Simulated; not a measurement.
# I2O2Br2, PBE: a self-consistent calculation at fixed positions

Program: an electronic-structure code (development build), plane waves with its own PAW datasets. The cell is a known structure type with other elements put in, at an estimated volume. It was generated, and needn't be a real material.

## Input

Lengths are in Å, energies in eV and positions fractional. Keys for the starting density, mixing and convergence are left out.

```yaml
crystal:
  lattice:
    - [4.242394, 0.0, 0.0]
    - [0.0, 4.242394, 0.0]
    - [0.0, 0.0, 8.046503]
  atoms:
    - { symbol: I, position: [0.0, 0.5, 0.16] }
    - { symbol: I, position: [0.5, 0.0, 0.84] }
    - { symbol: O, position: [0.0, 0.0, 0.0] }
    - { symbol: O, position: [0.5, 0.5, 0.0] }
    - { symbol: Br, position: [0.0, 0.5, 0.64] }
    - { symbol: Br, position: [0.5, 0.0, 0.36] }
kpoints:
  mp_grid: { grid: [4, 4, 3], shift: [0.5, 0.5, 0.0] }
magnetization:
  spin_polarized: false
scf:
  occupations: { method: fermi_dirac }
  lower_state_search: "off"
hamiltonian:
  pseudopotentials: { kind: paw }
  xc: pbe
basis:
  ecutwfc: 420
```

## Result

- Free energy: -21719.1521 eV per cell, -3619.8587 eV per atom (its zero depends on the PAW datasets)
- Energy extrapolated to zero smearing: -21719.0613 eV per cell
- Valence electrons: 60
- k-points at the start of the run: 6
- Spin: not polarised

Electrons near each atom are the smooth valence density's integral over a sphere (radii in Å: I 1.40, O 0.95, Br 1.40). The spheres may overlap, only waves up to 11 Å⁻¹ are summed, and the values aren't ionic charges.

| Atom | Electrons |
|---|---|
| I 1 | 14.67 |
| I 2 | 14.67 |
| O 3 | 5.37 |
| O 4 | 5.37 |
| Br 5 | 5.89 |
| Br 6 | 5.89 |

Long-wave Fourier components of the smooth valence density, as its integral over the cell times exp(-iG·r), in electrons:

| h k l | d, Å | Re | Im |
|---|---|---|---|
| 0 0 1 | 8.046 | 20.1 | 0.00 |
| 0 0 2 | 4.023 | -1.86 | 0.00 |
| 0 1 1 | 3.753 | 0.00 | 13.6 |
| 0 1 -1 | 3.753 | 0.00 | -13.6 |
| 1 0 1 | 3.753 | 0.00 | -13.6 |
| 1 0 -1 | 3.753 | 0.00 | 13.6 |
| 1 1 0 | 3.000 | -16.8 | 0.00 |
| 1 -1 0 | 3.000 | -16.8 | 0.00 |
| 0 1 2 | 2.919 | 0.00 | 22.8 |
| 0 1 -2 | 2.919 | 0.00 | -22.8 |
| 1 0 2 | 2.919 | 0.00 | -22.8 |
| 1 0 -2 | 2.919 | 0.00 | 22.8 |
| 1 1 1 | 2.811 | 1.37 | 0.00 |
| 1 1 -1 | 2.811 | 1.37 | 0.00 |

This state isn't known to be the ground state.
